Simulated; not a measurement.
# Li6P6H12O12, r2SCAN: a self-consistent calculation at fixed positions

Program: an electronic-structure code (development build), plane waves with its own PAW datasets. The cell is a slab in vacuum. It was generated, and needn't be a real material.

## Input

Lengths are in Å, energies in eV and positions fractional. Keys for the starting density, mixing and convergence are left out.

```yaml
crystal:
  lattice:
    - [7.001642, 0.0, 0.0]
    - [-0.620461, -5.266904, 0.0]
    - [0.0, 0.0, 20.056143]
  atoms:
    - { symbol: Li, position: [0.921887, 0.875557, 0.054503] }
    - { symbol: Li, position: [0.565305, 0.327964, 0.241078] }
    - { symbol: Li, position: [0.244261, 0.779567, 0.422329] }
    - { symbol: Li, position: [0.750462, 0.583075, 0.149421] }
    - { symbol: Li, position: [0.423645, 0.061803, 0.334961] }
    - { symbol: Li, position: [0.080676, 0.518738, 0.534904] }
    - { symbol: P, position: [0.55448, 0.033993, 0.104389] }
    - { symbol: P, position: [0.211946, 0.509833, 0.294884] }
    - { symbol: P, position: [0.912318, 0.96278, 0.492389] }
    - { symbol: P, position: [0.127976, 0.414176, 0.086816] }
    - { symbol: P, position: [0.797801, 0.833086, 0.281683] }
    - { symbol: P, position: [0.4485, 0.276731, 0.475039] }
    - { symbol: H, position: [0.50553, 0.130163, 0.044075] }
    - { symbol: H, position: [0.150337, 0.594421, 0.232287] }
    - { symbol: H, position: [0.835697, 0.038585, 0.432432] }
    - { symbol: H, position: [0.275668, 0.520078, 0.076913] }
    - { symbol: H, position: [0.951805, 0.985993, 0.266466] }
    - { symbol: H, position: [0.627482, 0.439892, 0.46278] }
    - { symbol: H, position: [0.164467, 0.327859, 0.142309] }
    - { symbol: H, position: [0.824253, 0.781151, 0.342736] }
    - { symbol: H, position: [0.494322, 0.216071, 0.521952] }
    - { symbol: H, position: [0.408906, 0.945604, 0.11566] }
    - { symbol: H, position: [0.057464, 0.396061, 0.310478] }
    - { symbol: H, position: [0.704212, 0.837081, 0.501227] }
    - { symbol: O, position: [0.609217, 0.261485, 0.150307] }
    - { symbol: O, position: [0.266947, 0.724078, 0.342111] }
    - { symbol: O, position: [0.934761, 0.174458, 0.530871] }
    - { symbol: O, position: [0.07918, 0.177475, 0.040662] }
    - { symbol: O, position: [0.740745, 0.642033, 0.241084] }
    - { symbol: O, position: [0.420834, 0.110462, 0.42981] }
    - { symbol: O, position: [0.695723, 0.8707, 0.097919] }
    - { symbol: O, position: [0.336593, 0.303224, 0.284011] }
    - { symbol: O, position: [0.015914, 0.764846, 0.483448] }
    - { symbol: O, position: [0.002855, 0.581189, 0.092282] }
    - { symbol: O, position: [0.662988, 0.042449, 0.297565] }
    - { symbol: O, position: [0.321395, 0.50938, 0.480742] }
kpoints:
  mp_grid: { grid: [3, 4, 1], shift: [0.5, 0.5, 0.0] }
magnetization:
  spin_polarized: false
scf:
  occupations: { method: fermi_dirac }
  lower_state_search: "off"
hamiltonian:
  pseudopotentials: { kind: paw }
  xc: r2scan
basis:
  ecutwfc: 500
```

## Result

- Free energy: -12804.0440 eV per cell, -355.6679 eV per atom (its zero depends on the PAW datasets)
- Energy extrapolated to zero smearing: -12804.0440 eV per cell
- Valence electrons: 132
- k-points at the start of the run: 6
- Spin: not polarised

Electrons near each atom are the smooth valence density's integral over a sphere (radii in Å: Li 1.40, P 1.39, H 0.66, O 0.95). The spheres may overlap, only waves up to 11 Å⁻¹ are summed, and the values aren't ionic charges.

| Atom | Electrons |
|---|---|
| Li 1 | 3.84 |
| Li 2 | 3.90 |
| Li 3 | 4.24 |
| Li 4 | 3.78 |
| Li 5 | 4.11 |
| Li 6 | 3.51 |
| P 7 | 8.81 |
| P 8 | 8.23 |
| P 9 | 9.67 |
| P 10 | 9.26 |
| P 11 | 8.97 |
| P 12 | 9.24 |
| H 13 | 0.83 |
| H 14 | 0.78 |
| H 15 | 0.81 |
| H 16 | 1.06 |
| H 17 | 0.88 |
| H 18 | 0.78 |
| H 19 | 0.95 |
| H 20 | 0.91 |
| H 21 | 1.13 |
| H 22 | 1.09 |
| H 23 | 0.97 |
| H 24 | 0.73 |
| O 25 | 5.94 |
| O 26 | 5.99 |
| O 27 | 6.10 |
| O 28 | 5.86 |
| O 29 | 6.19 |
| O 30 | 6.27 |
| O 31 | 6.11 |
| O 32 | 5.99 |
| O 33 | 6.15 |
| O 34 | 6.20 |
| O 35 | 5.89 |
| O 36 | 5.84 |

Long-wave Fourier components of the smooth valence density, as its integral over the cell times exp(-iG·r), in electrons:

| h k l | d, Å | Re | Im |
|---|---|---|---|
| 0 0 1 | 20.056 | -17.8 | -70.2 |
| 0 0 2 | 10.028 | 17.1 | -8.16 |
| 1 0 0 | 6.954 | 1.56 | -0.61 |
| 0 0 3 | 6.685 | -15.3 | -17.9 |
| 1 0 1 | 6.570 | 7.09 | 23.8 |
| 1 0 -1 | 6.570 | -0.38 | 2.38 |
| 1 0 2 | 5.714 | 36.5 | -21.7 |
| 1 0 -2 | 5.714 | 0.50 | -0.17 |
| 0 1 0 | 5.267 | 2.74 | -3.89 |
| 0 1 1 | 5.094 | -0.84 | -0.89 |
| 0 1 -1 | 5.094 | -3.81 | -3.12 |
| 0 0 4 | 5.014 | 17.2 | -25.6 |
| 1 0 3 | 4.819 | -11.1 | -12.3 |
| 1 0 -3 | 4.819 | 8.18 | -10.3 |

This state isn't known to be the ground state.
